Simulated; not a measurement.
# Zr2Ti2N4, r2SCAN +U: a self-consistent calculation at fixed positions

Program: an electronic-structure code (development build), plane waves with its own PAW datasets. The cell is a known structure type with other elements put in, at an estimated volume. It was generated, and needn't be a real material.

## Input

Lengths are in Å, energies in eV and positions fractional. Keys for the starting density, mixing and convergence are left out.

```yaml
crystal:
  lattice:
    - [3.68054672, 0.0, 0.0]
    - [0.0, 3.37817352, 0.0]
    - [0.0, 0.0, 7.05170771]
  atoms:
    - { symbol: Zr, position: [0.25, 0.75, 0.849] }
    - { symbol: Zr, position: [0.75, 0.25, 0.151] }
    - { symbol: Ti, position: [0.25, 0.75, 0.414] }
    - { symbol: Ti, position: [0.75, 0.25, 0.586] }
    - { symbol: "N", position: [0.25, 0.25, 0.5255] }
    - { symbol: "N", position: [0.75, 0.75, 0.4745] }
    - { symbol: "N", position: [0.25, 0.75, 0.1632] }
    - { symbol: "N", position: [0.75, 0.25, 0.8368] }
kpoints:
  mp_grid: { grid: [5, 5, 3], shift: [0.5, 0.0, 0.0] }
magnetization:
  spin_polarized: false
scf:
  occupations: { method: cold, width: 0.0374 }
  lower_state_search: "off"
hamiltonian:
  pseudopotentials: { kind: paw }
  xc: r2scan
  hubbard:
    projectors: all-electron-ortho-atomic
    sites: [{ species: Ti, l: d, u_eff: 5.3 }]
basis:
  ecutwfc: 500
```

## Result

- Free energy: -14936.7471 eV per cell, -1867.0934 eV per atom (its zero depends on the PAW datasets)
- Energy extrapolated to zero smearing: -14936.7467 eV per cell
- Valence electrons: 68
- k-points at the start of the run: 18
- Spin: not polarised

Electrons near each atom are the smooth valence density's integral over a sphere (radii in Å: Zr 1.40, Ti 1.40, N 1.02). The spheres may overlap, only waves up to 11 Å⁻¹ are summed, and the values aren't ionic charges.

| Atom | Electrons |
|---|---|
| Zr 1 | 10.10 |
| Zr 2 | 10.10 |
| Ti 3 | 13.18 |
| Ti 4 | 13.18 |
| N 5 | 5.42 |
| N 6 | 5.42 |
| N 7 | 5.07 |
| N 8 | 5.07 |

Eigenvalues of the Hubbard occupation matrices (for one spin):

- Ti 3 3d: 0.19 0.22 0.29 0.30 0.34
- Ti 4 3d: 0.19 0.22 0.29 0.30 0.34

Long-wave Fourier components of the smooth valence density, as its integral over the cell times exp(-iG·r), in electrons:

| h k l | d, Å | Re | Im |
|---|---|---|---|
| 0 0 1 | 7.052 | -10.8 | 0.00 |
| 0 0 2 | 3.526 | 7.19 | 0.00 |
| 1 0 1 | 3.263 | -2.63 | 0.00 |
| 1 0 -1 | 3.263 | 2.63 | 0.00 |
| 0 1 1 | 3.047 | 5.03 | 0.00 |
| 0 1 -1 | 3.047 | -5.03 | 0.00 |
| 1 0 2 | 2.546 | 13.1 | 0.00 |
| 1 0 -2 | 2.546 | -13.1 | 0.00 |
| 1 1 0 | 2.489 | 21.5 | 0.00 |
| 1 -1 0 | 2.489 | -21.5 | 0.00 |
| 0 1 2 | 2.439 | -16.1 | 0.00 |
| 0 1 -2 | 2.439 | 16.1 | 0.00 |
| 0 0 3 | 2.351 | -17.9 | 0.00 |
| 1 1 1 | 2.347 | 3.25 | 0.00 |

This state isn't known to be the ground state.
